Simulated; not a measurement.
# Rh2YS2, a composed functional: a self-consistent calculation at fixed positions

Program: an electronic-structure code (development build), plane waves with its own PAW datasets. The cell is a known structure type with other elements put in, at an estimated volume. It was generated, and needn't be a real material.

## Input

Lengths are in Å, energies in eV and positions fractional. Keys for the starting density, mixing and convergence are left out.

```yaml
crystal:
  lattice:
    - [0.0, 4.24500943, 0.0]
    - [4.24500943, 0.0, 0.0]
    - [2.12250522, 2.12250522, -5.22316637]
  atoms:
    - { symbol: Rh, position: [0.75, 0.25, 0.5] }
    - { symbol: Rh, position: [0.25, 0.75, 0.5] }
    - { symbol: "Y", position: [0.0, 0.0, 0.0] }
    - { symbol: S, position: [0.375, 0.375, 0.25] }
    - { symbol: S, position: [0.625, 0.625, 0.75] }
kpoints:
  mp_grid: { grid: [5, 5, 4], shift: [0.5, 0.5, 0.0] }
magnetization:
  spin_polarized: false
scf:
  occupations: { method: fermi_dirac }
  lower_state_search: "off"
hamiltonian:
  pseudopotentials: { kind: paw }
  xc: { exchange: { rpbe: 0.23, pbe: 0.77 }, correlation: vwn5 }
basis:
  ecutwfc: 420
```

## Result

- Free energy: -18647.3105 eV per cell, -3729.4621 eV per atom (its zero depends on the PAW datasets)
- Energy extrapolated to zero smearing: -18647.2105 eV per cell
- Valence electrons: 57
- k-points at the start of the run: 33
- Spin: not polarised

Electrons near each atom are the smooth valence density's integral over a sphere (radii in Å: Rh 1.40, Y 1.40, S 1.32). The spheres may overlap, only waves up to 11 Å⁻¹ are summed, and the values aren't ionic charges.

| Atom | Electrons |
|---|---|
| Rh 1 | 16.28 |
| Rh 2 | 16.28 |
| Y 3 | 8.71 |
| S 4 | 5.45 |
| S 5 | 5.45 |

Long-wave Fourier components of the smooth valence density, as its integral over the cell times exp(-iG·r), in electrons:

| h k l | d, Å | Re | Im |
|---|---|---|---|
| 0 0 1 | 5.223 | -20.8 | 0.00 |
| 0 1 1 | 3.933 | 1.46 | 0.00 |
| 1 0 1 | 3.933 | 1.46 | 0.00 |
| 0 1 0 | 3.933 | 1.46 | 0.00 |
| 1 0 0 | 3.933 | 1.46 | 0.00 |
| 1 1 1 | 3.002 | -11.1 | 0.00 |
| 1 -1 0 | 3.002 | -11.1 | 0.00 |
| 0 1 2 | 2.692 | 7.48 | 0.00 |
| 1 0 2 | 2.692 | 7.48 | 0.00 |
| 0 1 -1 | 2.692 | 7.48 | 0.00 |
| 1 0 -1 | 2.692 | 7.48 | 0.00 |
| 0 0 2 | 2.612 | 19.1 | 0.00 |
| 1 1 0 | 2.603 | 23.3 | 0.00 |
| 1 1 2 | 2.603 | 23.3 | 0.00 |

This state isn't known to be the ground state.
